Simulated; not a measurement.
# I3CsGe, a composed functional: a self-consistent calculation at fixed positions

Program: an electronic-structure code (development build), plane waves with its own PAW datasets. The cell is strained, with displaced atoms. It was generated, and needn't be a real material.

## Input

Lengths are in Å, energies in eV and positions fractional. Keys for the starting density, mixing and convergence are left out.

```yaml
crystal:
  lattice:
    - [4.208853, 2.470353, 3.432264]
    - [-4.300619, 2.536308, 3.495703]
    - [0.011236, -4.914366, 3.401009]
  atoms:
    - { symbol: I, position: [0.475029, 0.976542, 0.476881] }
    - { symbol: I, position: [0.471349, 0.532294, 0.039763] }
    - { symbol: I, position: [0.003926, 0.463573, 0.561753] }
    - { symbol: Cs, position: [0.061704, 0.999787, 0.945905] }
    - { symbol: Ge, position: [0.518403, 0.586795, 0.5759] }
kpoints:
  mp_grid: { grid: [3, 3, 3], shift: [0.0, 0.0, 0.5] }
magnetization:
  spin_polarized: false
scf:
  occupations: { method: fermi_dirac }
  lower_state_search: "off"
hamiltonian:
  pseudopotentials: { kind: paw }
  xc: { exchange: { b88: 0.29, slater: 0.71 }, correlation: pbe }
basis:
  ecutwfc: 420
```

## Result

- Free energy: -31828.2243 eV per cell, -6365.6449 eV per atom (its zero depends on the PAW datasets)
- Energy extrapolated to zero smearing: -31828.2240 eV per cell
- Valence electrons: 74
- k-points at the start of the run: 14
- Spin: not polarised

Electrons near each atom are the smooth valence density's integral over a sphere (radii in Å: I 1.40, Cs 1.40, Ge 1.40). The spheres may overlap, only waves up to 11 Å⁻¹ are summed, and the values aren't ionic charges.

| Atom | Electrons |
|---|---|
| I 1 | 15.13 |
| I 2 | 15.06 |
| I 3 | 15.04 |
| Cs 4 | 6.66 |
| Ge 5 | 12.65 |

Long-wave Fourier components of the smooth valence density, as its integral over the cell times exp(-iG·r), in electrons:

| h k l | d, Å | Re | Im |
|---|---|---|---|
| 0 1 0 | 6.094 | -18.4 | 8.23 |
| 0 0 1 | 5.975 | -18.7 | 7.68 |
| 1 0 0 | 5.966 | -20.5 | -6.34 |
| 0 1 -1 | 4.303 | 0.61 | 4.39 |
| 1 1 0 | 4.272 | 1.50 | -15.5 |
| 1 -1 0 | 4.254 | 1.37 | 10.7 |
| 1 0 -1 | 4.247 | 3.28 | -9.12 |
| 0 1 1 | 4.231 | -0.59 | -7.97 |
| 1 0 1 | 4.197 | 1.90 | 3.30 |
| 1 1 -1 | 3.509 | 24.6 | 10.0 |
| 1 -1 1 | 3.471 | 25.1 | -3.23 |
| 1 -1 -1 | 3.460 | 28.0 | -3.98 |
| 1 1 1 | 3.442 | 31.5 | 8.93 |
| 0 2 0 | 3.047 | 35.9 | -5.02 |

This state isn't known to be the ground state.
